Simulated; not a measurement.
# Sc4Ga4, r2SCAN: a self-consistent calculation at fixed positions

Program: an electronic-structure code (development build), plane waves with its own PAW datasets. The cell is strained, with displaced atoms. It was generated, and needn't be a real material.

## Input

Lengths are in Å, energies in eV and positions fractional. Keys for the starting density, mixing and convergence are left out.

```yaml
crystal:
  lattice:
    - [4.016428, 0.011819, 0.06479]
    - [1.99322, -5.060397, 0.233359]
    - [-0.125488, 0.306813, -7.589475]
  atoms:
    - { symbol: Sc, position: [0.17195, 0.721967, 0.416827] }
    - { symbol: Sc, position: [0.140661, 0.683753, 0.873076] }
    - { symbol: Sc, position: [0.876623, 0.303284, 0.124397] }
    - { symbol: Sc, position: [0.957452, 0.223372, 0.59058] }
    - { symbol: Ga, position: [0.414053, 0.160317, 0.378858] }
    - { symbol: Ga, position: [0.385038, 0.15456, 0.872377] }
    - { symbol: Ga, position: [0.523797, 0.917791, 0.09893] }
    - { symbol: Ga, position: [0.56037, 0.78765, 0.633884] }
kpoints:
  mp_grid: { grid: [5, 4, 3], shift: [0.0, 0.0, 0.0] }
magnetization:
  spin_polarized: false
scf:
  occupations: { method: fermi_dirac }
  lower_state_search: "off"
hamiltonian:
  pseudopotentials: { kind: paw }
  xc: r2scan
basis:
  ecutwfc: 500
```

## Result

- Free energy: -23725.8988 eV per cell, -2965.7373 eV per atom (its zero depends on the PAW datasets)
- Energy extrapolated to zero smearing: -23725.7991 eV per cell
- Valence electrons: 96
- k-points at the start of the run: 31
- Spin: not polarised

Electrons near each atom are the smooth valence density's integral over a sphere (radii in Å: Sc 1.40, Ga 1.40). The spheres may overlap, only waves up to 11 Å⁻¹ are summed, and the values aren't ionic charges.

| Atom | Electrons |
|---|---|
| Sc 1 | 9.60 |
| Sc 2 | 9.47 |
| Sc 3 | 9.48 |
| Sc 4 | 9.68 |
| Ga 5 | 12.47 |
| Ga 6 | 12.55 |
| Ga 7 | 12.50 |
| Ga 8 | 12.50 |

Long-wave Fourier components of the smooth valence density, as its integral over the cell times exp(-iG·r), in electrons:

| h k l | d, Å | Re | Im |
|---|---|---|---|
| 0 0 1 | 7.568 | -1.57 | 2.86 |
| 0 1 0 | 5.054 | 18.4 | -2.63 |
| 0 1 -1 | 4.368 | 8.96 | -0.40 |
| 0 1 1 | 4.056 | -4.89 | -4.82 |
| 0 0 2 | 3.784 | 9.21 | 0.24 |
| 1 0 0 | 3.741 | -15.1 | -11.9 |
| 1 1 0 | 3.721 | -18.8 | -7.18 |
| 1 1 -1 | 3.422 | -8.77 | 3.15 |
| 1 0 -1 | 3.355 | -5.21 | 0.43 |
| 1 0 1 | 3.352 | -0.16 | 2.42 |
| 1 1 1 | 3.263 | -4.80 | 1.76 |
| 0 1 -2 | 3.153 | -3.36 | 2.82 |
| 0 1 2 | 2.919 | 8.23 | -1.32 |
| 1 1 -2 | 2.737 | 35.3 | 0.94 |

This state isn't known to be the ground state.
